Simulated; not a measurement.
# UOs2Si2, PBE +U: a self-consistent calculation at fixed positions

Program: an electronic-structure code (development build), plane waves with its own PAW datasets. The cell is a known structure type with other elements put in, at an estimated volume. It was generated, and needn't be a real material.

## Input

Lengths are in Å, energies in eV and positions fractional. Keys for the starting density, mixing and convergence are left out.

```yaml
crystal:
  lattice:
    - [0.0, 4.150035, 0.0]
    - [4.150035, 0.0, 0.0]
    - [2.075017, 2.075017, -4.848632]
  atoms:
    - { symbol: U, position: [0.0, 0.0, 0.0], spin: 2, spin_axis: [1.0, 0.0, 0.0] }
    - { symbol: Os, position: [0.75, 0.25, 0.5], spin: 2, spin_axis: [-0.5, 0.86602, 0.0] }
    - { symbol: Os, position: [0.25, 0.75, 0.5], spin: 2, spin_axis: [-0.49999, -0.86603, 0.0] }
    - { symbol: Si, position: [0.375, 0.375, 0.25] }
    - { symbol: Si, position: [0.625, 0.625, 0.75] }
kpoints:
  mp_grid: { grid: [5, 5, 4], shift: [0.5, 0.5, 0.5] }
magnetization:
  noncollinear: true
  spin_orbit: false
scf:
  occupations: { method: fermi_dirac }
hamiltonian:
  pseudopotentials: { kind: paw }
  xc: pbe
  hubbard:
    projectors: all-electron-ortho-atomic
    sites: [{ species: U, l: f, u: 4.83, j: 0.66 }]
basis:
  ecutwfc: 420
```

## Result

- Free energy: -38132.7347 eV per cell, -7626.5469 eV per atom (its zero depends on the PAW datasets)
- Energy extrapolated to zero smearing: -38132.6910 eV per cell
- Valence electrons: 54
- k-points at the start of the run: 100
- Spin: spinor wavefunctions
- Total spin moment of the cell: about (2.7, 0.0, 0.0) μB

Electrons near each atom are the smooth valence density's integral over a sphere (radii in Å: U 1.40, Os 1.40, Si 1.40). The spheres may overlap, only waves up to 11 Å⁻¹ are summed, and the values aren't ionic charges. The spin moments are the program's own, under a smooth weight round each atom that overlaps its neighbours', so an atom can show some of a neighbour's spin and they needn't add up to the total.

| Atom | Electrons | Spin moment (x, y, z), μB |
|---|---|---|
| U 1 | 10.94 | 2.22, 0.00, 0.00 |
| Os 2 | 15.17 | -0.08, 0.00, 0.00 |
| Os 3 | 15.17 | -0.08, 0.00, 0.00 |
| Si 4 | 4.17 | 0.00, 0.00, 0.00 |
| Si 5 | 4.17 | 0.00, 0.00, 0.00 |

Eigenvalues of the Hubbard occupation matrices (spin and orbital together):

- U 1 5f: 0.01 0.01 0.01 0.02 0.02 0.02 0.02 0.02 0.02 0.02 0.02 0.87 0.93 0.94

Long-wave Fourier components of the smooth valence density, as the integral over the cell of the density times exp(-iG·r), in electrons:

| h k l | d, Å | Re | Im |
|---|---|---|---|
| 0 0 1 | 4.849 | -16.0 | 0.00 |
| 0 1 0 | 3.815 | 5.06 | 0.00 |
| 1 0 0 | 3.815 | 5.06 | 0.00 |
| 0 1 1 | 3.815 | 5.06 | 0.00 |
| 1 0 1 | 3.815 | 5.06 | 0.00 |
| 1 -1 0 | 2.934 | -10.4 | 0.00 |
| 1 1 1 | 2.934 | -10.4 | 0.00 |
| 0 1 -1 | 2.550 | 4.98 | 0.00 |
| 1 0 -1 | 2.550 | 4.98 | 0.00 |
| 0 1 2 | 2.550 | 4.98 | 0.00 |
| 1 0 2 | 2.550 | 4.98 | 0.00 |
| 1 1 0 | 2.510 | 18.6 | 0.00 |
| 1 -1 1 | 2.510 | 18.6 | 0.00 |
| 1 -1 -1 | 2.510 | 18.6 | 0.00 |

This state isn't known to be the ground state. An open f shell has many self-consistent states, and a run often ends in a higher one.
